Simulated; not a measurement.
# Hg2Sr2Y2Se6, a composed functional: a self-consistent calculation at fixed positions

Program: an electronic-structure code (development build), plane waves with its own PAW datasets. The cell is a known structure type with other elements put in, then strained and with its atoms displaced. It was generated, and needn't be a real material.

## Input

Lengths are in Å, energies in eV and positions fractional. Keys for the starting density, mixing and convergence are left out.

```yaml
crystal:
  lattice:
    - [4.186797, 0.000899, 0.015901]
    - [2.091713, -7.909764, 0.014099]
    - [-0.041411, 0.008538, -10.894633]
  atoms:
    - { symbol: Hg, position: [0.426897, 0.100416, 0.748617] }
    - { symbol: Hg, position: [0.542003, 0.920064, 0.247411] }
    - { symbol: Sr, position: [0.751604, 0.513442, 0.759917] }
    - { symbol: Sr, position: [0.285255, 0.48427, 0.254028] }
    - { symbol: "Y", position: [0.008142, 0.001413, 0.999818] }
    - { symbol: "Y", position: [0.998916, 0.994366, 0.49496] }
    - { symbol: Se, position: [0.370287, 0.248328, 0.962501] }
    - { symbol: Se, position: [0.613499, 0.747613, 0.45987] }
    - { symbol: Se, position: [0.650874, 0.769246, 0.047432] }
    - { symbol: Se, position: [0.36136, 0.237828, 0.536382] }
    - { symbol: Se, position: [0.102282, 0.863234, 0.757384] }
    - { symbol: Se, position: [0.970963, 0.124247, 0.254477] }
kpoints:
  mp_grid: { grid: [5, 3, 2], shift: [0.5, 0.0, 0.5] }
magnetization:
  spin_polarized: false
scf:
  occupations: { method: fermi_dirac }
  lower_state_search: "off"
hamiltonian:
  pseudopotentials: { kind: paw }
  xc:
    exchange: { pbe: { weight: 1.0, kappa: 0.635, mu: 0.1266 } }
    correlation: lyp
basis:
  ecutwfc: 420
```

## Result

- Free energy: -74348.4168 eV per cell, -6195.7014 eV per atom (its zero depends on the PAW datasets)
- Energy extrapolated to zero smearing: -74348.3184 eV per cell
- Valence electrons: 178
- k-points at the start of the run: 15
- Spin: not polarised

Electrons near each atom are the smooth valence density's integral over a sphere (radii in Å: Hg 1.40, Sr 1.40, Y 1.40, Se 1.40). The spheres may overlap, only waves up to 11 Å⁻¹ are summed, and the values aren't ionic charges.

| Atom | Electrons |
|---|---|
| Hg 1 | 18.73 |
| Hg 2 | 18.79 |
| Sr 3 | 7.90 |
| Sr 4 | 7.90 |
| Y 5 | 8.84 |
| Y 6 | 8.81 |
| Se 7 | 15.06 |
| Se 8 | 15.03 |
| Se 9 | 15.14 |
| Se 10 | 15.08 |
| Se 11 | 15.05 |
| Se 12 | 15.14 |

Long-wave Fourier components of the smooth valence density, as its integral over the cell times exp(-iG·r), in electrons:

| h k l | d, Å | Re | Im |
|---|---|---|---|
| 0 0 1 | 10.894 | 0.54 | -1.60 |
| 0 1 0 | 7.910 | 56.7 | -1.13 |
| 0 1 -1 | 6.406 | -9.91 | 2.87 |
| 0 1 1 | 6.396 | 11.8 | -2.09 |
| 0 0 2 | 5.447 | -10.8 | 2.19 |
| 0 1 -2 | 4.490 | -15.7 | 1.49 |
| 0 1 2 | 4.483 | -14.2 | -1.23 |
| 1 0 0 | 4.048 | -27.2 | -8.63 |
| 1 1 0 | 4.047 | -32.0 | -5.38 |
| 0 2 0 | 3.955 | -14.2 | -0.76 |
| 1 1 -1 | 3.803 | 10.5 | 2.74 |
| 1 0 -1 | 3.803 | -16.3 | 1.59 |
| 1 0 1 | 3.786 | 19.8 | 2.57 |
| 1 1 1 | 3.784 | -13.7 | 4.75 |

This state isn't known to be the ground state.
